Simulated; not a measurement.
# Mn3ZnN, PBE +U: a self-consistent calculation at fixed positions

Program: an electronic-structure code (development build), plane waves with its own PAW datasets. The cell matches entry 1009051 of the Crystallography Open Database, at 0.999 times its volume per atom.

## Input

Lengths are in Å, energies in eV and positions fractional. Keys for the starting density, mixing and convergence are left out.

```yaml
crystal:
  lattice:
    - [3.900217, 0.0, 0.0]
    - [0.0, 3.900217, 0.0]
    - [0.0, 0.0, 3.900217]
  atoms:
    - { symbol: Mn, position: [0.0, 0.5, 0.5], spin: 4.5, spin_axis: [1.0, 0.0, 0.0] }
    - { symbol: Mn, position: [0.5, 0.0, 0.5], spin: 4.5, spin_axis: [-0.5, 0.86602, 0.0] }
    - { symbol: Mn, position: [0.5, 0.5, 0.0], spin: 4.5, spin_axis: [-0.49999, -0.86603, 0.0] }
    - { symbol: Zn, position: [0.0, 0.0, 0.0] }
    - { symbol: "N", position: [0.5, 0.5, 0.5] }
kpoints:
  mp_grid: { grid: [5, 5, 5], shift: [0.0, 0.0, 0.0] }
magnetization:
  noncollinear: true
  spin_orbit: false
scf:
  occupations: { method: fermi_dirac }
hamiltonian:
  pseudopotentials: { kind: paw }
  xc: pbe
  hubbard:
    projectors: all-electron-ortho-atomic
    sites: [{ species: Mn, l: d, u_eff: 3.97 }]
basis:
  ecutwfc: 420
```

## Result

- Free energy: -15393.7505 eV per cell, -3078.7501 eV per atom (its zero depends on the PAW datasets)
- Energy extrapolated to zero smearing: -15393.7156 eV per cell
- Valence electrons: 62
- k-points at the start of the run: 39
- Spin: spinor wavefunctions
- Total spin moment of the cell: about (0.0, 0.0, 0.0) μB

Electrons near each atom are the smooth valence density's integral over a sphere (radii in Å: Mn 1.40, Zn 1.40, N 1.02). The spheres may overlap, only waves up to 11 Å⁻¹ are summed, and the values aren't ionic charges. The spin moments are the program's own, under a smooth weight round each atom that overlaps its neighbours', so an atom can show some of a neighbour's spin and they needn't add up to the total.

| Atom | Electrons | Spin moment (x, y, z), μB |
|---|---|---|
| Mn 1 | 14.85 | 3.52, 0.00, 0.00 |
| Mn 2 | 14.85 | -1.76, 3.05, 0.00 |
| Mn 3 | 14.85 | -1.76, -3.05, 0.00 |
| Zn 4 | 11.56 | 0.00, 0.00, 0.00 |
| N 5 | 5.27 | 0.00, 0.00, 0.00 |

Eigenvalues of the Hubbard occupation matrices (spin and orbital together):

- Mn 1 3d: 0.11 0.11 0.15 0.17 0.31 0.86 0.97 0.97 0.98 0.98
- Mn 2 3d: 0.11 0.11 0.15 0.17 0.31 0.86 0.97 0.97 0.98 0.98
- Mn 3 3d: 0.11 0.11 0.15 0.17 0.31 0.86 0.97 0.97 0.98 0.98

Long-wave Fourier components of the smooth valence density, as its integral over the cell times exp(-iG·r), in electrons:

| h k l | d, Å | Re | Im |
|---|---|---|---|
| 0 0 1 | 3.900 | -6.18 | 0.00 |
| 0 1 0 | 3.900 | -6.18 | 0.00 |
| 1 0 0 | 3.900 | -6.18 | 0.00 |
| 0 1 1 | 2.758 | 1.37 | 0.00 |
| 0 1 -1 | 2.758 | 1.37 | 0.00 |
| 1 0 1 | 2.758 | 1.37 | 0.00 |
| 1 0 -1 | 2.758 | 1.37 | 0.00 |
| 1 1 0 | 2.758 | 1.37 | 0.00 |
| 1 -1 0 | 2.758 | 1.37 | 0.00 |
| 1 1 1 | 2.252 | 29.6 | 0.00 |
| 1 1 -1 | 2.252 | 29.6 | 0.00 |
| 1 -1 1 | 2.252 | 29.6 | 0.00 |
| 1 -1 -1 | 2.252 | 29.6 | 0.00 |
| 0 0 2 | 1.950 | 30.3 | 0.00 |

This state isn't known to be the ground state.
